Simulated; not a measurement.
# Li4Si2F6, r2SCAN: a self-consistent calculation at fixed positions

Program: an electronic-structure code (development build), plane waves with its own PAW datasets. The cell is a known structure type with other elements put in, at an estimated volume. It was generated, and needn't be a real material.

## Input

Lengths are in Å, energies in eV and positions fractional. Keys for the starting density, mixing and convergence are left out.

```yaml
crystal:
  lattice:
    - [0.0, 5.598073, 0.0]
    - [4.865683, -2.799036, 0.0]
    - [0.0, 0.0, -4.815959]
  atoms:
    - { symbol: Li, position: [0.5186, 0.3474, 0.0024] }
    - { symbol: Li, position: [0.4814, 0.6526, 0.5024] }
    - { symbol: Li, position: [0.1712, 0.6526, 0.0024] }
    - { symbol: Li, position: [0.8288, 0.3474, 0.5024] }
    - { symbol: Si, position: [0.1703, 0.0, 0.5088] }
    - { symbol: Si, position: [0.8297, 0.0, 0.0088] }
    - { symbol: F, position: [0.4523, 0.2892, 0.5892] }
    - { symbol: F, position: [0.5477, 0.7108, 0.0892] }
    - { symbol: F, position: [0.1631, 0.7108, 0.5892] }
    - { symbol: F, position: [0.8369, 0.2892, 0.0892] }
    - { symbol: F, position: [0.1143, 0.0, 0.1539] }
    - { symbol: F, position: [0.8857, 0.0, 0.6539] }
kpoints:
  mp_grid: { grid: [4, 4, 4], shift: [0.0, 0.0, 0.5] }
magnetization:
  spin_polarized: false
scf:
  occupations: { method: fermi_dirac, width: 0.1107 }
  lower_state_search: "off"
hamiltonian:
  pseudopotentials: { kind: paw }
  xc: r2scan
basis:
  ecutwfc: 500
```

## Result

- Free energy: -6952.7015 eV per cell, -579.3918 eV per atom (its zero depends on the PAW datasets)
- Energy extrapolated to zero smearing: -6952.6222 eV per cell
- Valence electrons: 62
- k-points at the start of the run: 14
- Spin: not polarised

Electrons near each atom are the smooth valence density's integral over a sphere (radii in Å: Li 1.40, Si 1.40, F 0.96). The spheres may overlap, only waves up to 11 Å⁻¹ are summed, and the values aren't ionic charges.

| Atom | Electrons |
|---|---|
| Li 1 | 3.07 |
| Li 2 | 3.07 |
| Li 3 | 3.07 |
| Li 4 | 3.07 |
| Si 5 | 6.31 |
| Si 6 | 6.31 |
| F 7 | 6.85 |
| F 8 | 6.85 |
| F 9 | 6.85 |
| F 10 | 6.85 |
| F 11 | 6.90 |
| F 12 | 6.90 |

Long-wave Fourier components of the smooth valence density, as its integral over the cell times exp(-iG·r), in electrons:

| h k l | d, Å | Re | Im |
|---|---|---|---|
| 0 1 0 | 4.866 | 5.75 | 0.00 |
| 1 0 0 | 4.853 | 3.63 | 0.00 |
| 1 -1 0 | 4.853 | 3.63 | 0.00 |
| 1 0 1 | 3.418 | 1.00 | 6.20 |
| 1 0 -1 | 3.418 | -1.00 | 6.20 |
| 1 -1 1 | 3.418 | 1.00 | 6.20 |
| 1 -1 -1 | 3.418 | -1.00 | 6.20 |
| 1 1 0 | 2.807 | 19.0 | 0.00 |
| 1 -2 0 | 2.807 | 19.0 | 0.00 |
| 2 -1 0 | 2.799 | -17.5 | 0.00 |
| 0 2 0 | 2.433 | -8.64 | 0.00 |
| 2 0 0 | 2.426 | 5.70 | 0.00 |
| 2 -2 0 | 2.426 | 5.70 | 0.00 |
| 1 1 1 | 2.425 | -13.7 | -11.2 |

This state isn't known to be the ground state.
